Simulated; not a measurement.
# Ba2I2F2, PBE: a self-consistent calculation at fixed positions

Program: an electronic-structure code (development build), plane waves with its own PAW datasets. The cell is strained, with displaced atoms. It was generated, and needn't be a real material.

## Input

Lengths are in Å, energies in eV and positions fractional. Keys for the starting density, mixing and convergence are left out.

```yaml
crystal:
  lattice:
    - [4.681101, -0.002489, -0.004193]
    - [-0.002489, 4.678408, 0.000459]
    - [-0.007173, 0.000786, 8.004153]
  atoms:
    - { symbol: Ba, position: [0.161785, 0.341048, 0.186146] }
    - { symbol: Ba, position: [0.790151, 0.761508, 0.84717] }
    - { symbol: I, position: [0.281105, 0.180839, 0.659716] }
    - { symbol: I, position: [0.761768, 0.777074, 0.328951] }
    - { symbol: F, position: [0.757212, 0.263164, 0.008472] }
    - { symbol: F, position: [0.30215, 0.754528, 0.034715] }
kpoints:
  mp_grid: { grid: [4, 4, 3], shift: [0.0, 0.5, 0.5] }
magnetization:
  spin_polarized: false
scf:
  occupations: { method: fermi_dirac }
  lower_state_search: "off"
hamiltonian:
  pseudopotentials: { kind: paw }
  xc: pbe
basis:
  ecutwfc: 420
```

## Result

- Free energy: -28552.3081 eV per cell, -4758.7180 eV per atom (its zero depends on the PAW datasets)
- Energy extrapolated to zero smearing: -28552.3081 eV per cell
- Valence electrons: 68
- k-points at the start of the run: 24
- Spin: not polarised

Electrons near each atom are the smooth valence density's integral over a sphere (radii in Å: Ba 1.40, I 1.40, F 0.96). The spheres may overlap, only waves up to 11 Å⁻¹ are summed, and the values aren't ionic charges.

| Atom | Electrons |
|---|---|
| Ba 1 | 7.45 |
| Ba 2 | 7.33 |
| I 3 | 15.15 |
| I 4 | 15.21 |
| F 5 | 6.71 |
| F 6 | 6.70 |

Long-wave Fourier components of the smooth valence density, as the integral over the cell of the density times exp(-iG·r), in electrons:

| h k l | d, Å | Re | Im |
|---|---|---|---|
| 0 0 1 | 8.004 | 5.56 | -3.30 |
| 1 0 0 | 4.681 | 1.31 | 1.23 |
| 0 1 0 | 4.678 | 4.79 | 2.00 |
| 1 0 -1 | 4.044 | -11.2 | 6.23 |
| 0 1 1 | 4.039 | 8.13 | 6.92 |
| 0 1 -1 | 4.039 | -18.3 | -4.19 |
| 1 0 1 | 4.038 | 13.2 | -1.71 |
| 0 0 2 | 4.002 | -5.74 | -3.02 |
| 1 -1 0 | 3.311 | 14.2 | -1.02 |
| 1 1 0 | 3.307 | -18.0 | -1.36 |
| 1 -1 -1 | 3.061 | -27.3 | 4.22 |
| 1 -1 1 | 3.058 | -7.73 | 5.97 |
| 1 1 -1 | 3.058 | 14.5 | -1.31 |
| 1 1 1 | 3.055 | 20.4 | -2.34 |

This state isn't known to be the ground state.
